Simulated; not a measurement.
# N6KVCs2, a composed functional: a self-consistent calculation at fixed positions

Program: an electronic-structure code (development build), plane waves with its own PAW datasets. The cell is a known structure type with other elements put in, at an estimated volume. It was generated, and needn't be a real material.

## Input

Lengths are in Å, energies in eV and positions fractional. Keys for the starting density, mixing and convergence are left out.

```yaml
crystal:
  lattice:
    - [0.0, 4.371264, 4.371264]
    - [4.371264, 0.0, 4.371264]
    - [4.371264, 4.371264, 0.0]
  atoms:
    - { symbol: "N", position: [0.785, 0.215, 0.215] }
    - { symbol: "N", position: [0.215, 0.785, 0.215] }
    - { symbol: "N", position: [0.215, 0.785, 0.785] }
    - { symbol: "N", position: [0.785, 0.215, 0.785] }
    - { symbol: "N", position: [0.215, 0.215, 0.785] }
    - { symbol: "N", position: [0.785, 0.785, 0.215] }
    - { symbol: K, position: [0.5, 0.5, 0.5] }
    - { symbol: V, position: [0.0, 0.0, 0.0] }
    - { symbol: Cs, position: [0.25, 0.25, 0.25] }
    - { symbol: Cs, position: [0.75, 0.75, 0.75] }
kpoints:
  mp_grid: { grid: [2, 2, 2], shift: [0, 0, 0] }
magnetization:
  spin_polarized: false
scf:
  occupations: { method: fermi_dirac }
hamiltonian:
  pseudopotentials: { kind: paw }
  xc:
    exchange: pbe
    correlation: pbe
    exx: { coeff: 0.14, omega: 0.112 }
basis:
  ecutwfc: 420
```

## Result

The hybrid ran on the mesh above. Its free energy and density were then corrected to a 4×4×4 mesh, by adding the change that a PBE run showed between the two meshes.

- Free energy: -18084.6469 eV per cell, -1808.4647 eV per atom (its zero depends on the PAW datasets)
- Valence electrons: 70
- k-points at the start of the run: 3
- Spin: not polarised

Electrons near each atom are the smooth valence density's integral over a sphere (radii in Å: N 1.02, K 1.40, V 1.40, Cs 1.40). The spheres may overlap, only waves up to 11 Å⁻¹ are summed, and the values aren't ionic charges.

| Atom | Electrons |
|---|---|
| N 1 | 4.48 |
| N 2 | 4.48 |
| N 3 | 4.48 |
| N 4 | 4.48 |
| N 5 | 4.48 |
| N 6 | 4.48 |
| K 7 | 8.09 |
| V 8 | 14.16 |
| Cs 9 | 6.72 |
| Cs 10 | 6.72 |

Long-wave Fourier components of the smooth valence density, as its integral over the cell times exp(-iG·r), in electrons:

| h k l | d, Å | Re | Im |
|---|---|---|---|
| 0 0 1 | 5.048 | 9.35 | 0.00 |
| 0 1 0 | 5.048 | 9.35 | 0.00 |
| 1 0 0 | 5.048 | 9.35 | 0.00 |
| 1 1 1 | 5.048 | 9.35 | 0.00 |
| 0 1 1 | 4.371 | 15.5 | 0.00 |
| 1 0 1 | 4.371 | 15.5 | 0.00 |
| 1 1 0 | 4.371 | 15.5 | 0.00 |
| 1 2 1 | 3.091 | 14.4 | 0.00 |
| 2 1 1 | 3.091 | 14.4 | 0.00 |
| 0 1 -1 | 3.091 | 14.4 | 0.00 |
| 1 0 -1 | 3.091 | 14.4 | 0.00 |
| 1 1 2 | 3.091 | 14.4 | 0.00 |
| 1 -1 0 | 3.091 | 14.4 | 0.00 |
| 1 1 -1 | 2.636 | 1.92 | 0.00 |

This state isn't known to be the ground state.
